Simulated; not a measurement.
# Se, PBE: a self-consistent calculation at fixed positions

Program: an electronic-structure code (development build), plane waves with its own PAW datasets. The system is an isolated atom, molecule or cluster in a periodic box.

## Input

Lengths are in Å, energies in eV and positions fractional. Keys for the starting density, mixing and convergence are left out.

```yaml
crystal:
  lattice:
    - [5.354303, 0.0, 0.0]
    - [0.0, 5.811141, 0.0]
    - [0.0, 0.0, 6.038808]
  atoms:
    - { symbol: Se, position: [0.982155, 0.976976, 0.666813] }
kpoints:
  mp_grid: { grid: [1, 1, 1], shift: [0.0, 0.0, 0.0] }
magnetization:
  spin_polarized: false
scf:
  occupations: { method: fermi_dirac }
  lower_state_search: "off"
hamiltonian:
  pseudopotentials: { kind: paw }
  xc: pbe
basis:
  ecutwfc: 420
```

## Result

- Free energy: -5465.7221 eV per cell, -5465.7221 eV per atom (its zero depends on the PAW datasets)
- Energy extrapolated to zero smearing: -5465.5316 eV per cell
- Valence electrons: 16
- k-points at the start of the run: 1
- Spin: not polarised

Electrons near each atom are the smooth valence density's integral over a sphere (radii in Å: Se 1.40). The spheres may overlap, only waves up to 11 Å⁻¹ are summed, and the values aren't ionic charges.

| Atom | Electrons |
|---|---|
| Se 1 | 14.49 |

Long-wave Fourier components of the smooth valence density, as its integral over the cell times exp(-iG·r), in electrons:

| h k l | d, Å | Re | Im |
|---|---|---|---|
| 0 0 1 | 6.039 | -7.12 | 12.4 |
| 0 1 0 | 5.811 | 14.0 | 2.04 |
| 1 0 0 | 5.354 | 13.8 | 1.55 |
| 0 1 1 | 4.187 | -7.91 | 10.0 |
| 0 1 -1 | 4.187 | -4.72 | -11.9 |
| 1 0 1 | 4.006 | -7.46 | 10.1 |
| 1 0 -1 | 4.006 | -5.02 | -11.5 |
| 1 1 0 | 3.938 | 12.1 | 3.17 |
| 1 -1 0 | 3.938 | 12.5 | -0.41 |
| 1 1 1 | 3.298 | -8.04 | 8.14 |
| 1 1 -1 | 3.298 | -3.01 | -11.0 |
| 1 -1 1 | 3.298 | -5.38 | 10.1 |
| 1 -1 -1 | 3.298 | -6.03 | -9.72 |
| 0 0 2 | 3.019 | -5.42 | -9.34 |

This state isn't known to be the ground state.
